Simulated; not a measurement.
# CaMg2Sb2, PBE: a self-consistent calculation at fixed positions

Program: an electronic-structure code (development build), plane waves with its own PAW datasets. The cell is strained, with displaced atoms. It was generated, and needn't be a real material.

## Input

Lengths are in Å, energies in eV and positions fractional. Keys for the starting density, mixing and convergence are left out.

```yaml
crystal:
  lattice:
    - [4.654111, 0.056278, 0.025259]
    - [-2.278317, 3.930136, -0.087774]
    - [0.041086, -0.141141, 7.551642]
  atoms:
    - { symbol: Ca, position: [0.004341, 0.985972, 0.99682] }
    - { symbol: Mg, position: [0.327023, 0.659698, 0.635937] }
    - { symbol: Mg, position: [0.691349, 0.334792, 0.362293] }
    - { symbol: Sb, position: [0.313959, 0.669047, 0.244958] }
    - { symbol: Sb, position: [0.684913, 0.344676, 0.76072] }
kpoints:
  mp_grid: { grid: [5, 5, 3], shift: [0.5, 0.5, 0.0] }
magnetization:
  spin_polarized: false
scf:
  occupations: { method: gaussian, width: 0.2274 }
  lower_state_search: "off"
hamiltonian:
  pseudopotentials: { kind: paw }
  xc: pbe
basis:
  ecutwfc: 420
```

## Result

- Free energy: -18636.8928 eV per cell, -3727.3786 eV per atom (its zero depends on the PAW datasets)
- Energy extrapolated to zero smearing: -18636.8926 eV per cell
- Valence electrons: 60
- k-points at the start of the run: 38
- Spin: not polarised

Electrons near each atom are the smooth valence density's integral over a sphere (radii in Å: Ca 1.40, Mg 1.40, Sb 1.40). The spheres may overlap, only waves up to 11 Å⁻¹ are summed, and the values aren't ionic charges.

| Atom | Electrons |
|---|---|
| Ca 1 | 8.41 |
| Mg 2 | 8.91 |
| Mg 3 | 8.93 |
| Sb 4 | 13.30 |
| Sb 5 | 13.30 |

Long-wave Fourier components of the smooth valence density, as the integral over the cell of the density times exp(-iG·r), in electrons:

| h k l | d, Å | Re | Im |
|---|---|---|---|
| 0 0 1 | 7.547 | -1.89 | 0.08 |
| 1 0 0 | 4.055 | -8.40 | 0.15 |
| 1 -1 0 | 3.968 | -14.6 | -0.72 |
| 0 1 0 | 3.955 | -12.9 | 0.96 |
| 0 0 2 | 3.774 | -16.8 | 1.00 |
| 1 0 -1 | 3.586 | 18.4 | 0.50 |
| 0 1 -1 | 3.559 | 3.42 | 1.07 |
| 1 0 1 | 3.558 | 1.72 | -0.53 |
| 1 -1 1 | 3.555 | 18.4 | 0.14 |
| 1 -1 -1 | 3.471 | 4.18 | -3.14 |
| 0 1 1 | 3.450 | 18.0 | -0.44 |
| 0 1 -2 | 2.784 | 2.09 | 0.14 |
| 1 0 -2 | 2.775 | 26.3 | -0.95 |
| 1 -1 2 | 2.775 | 28.3 | -1.06 |

This state isn't known to be the ground state.
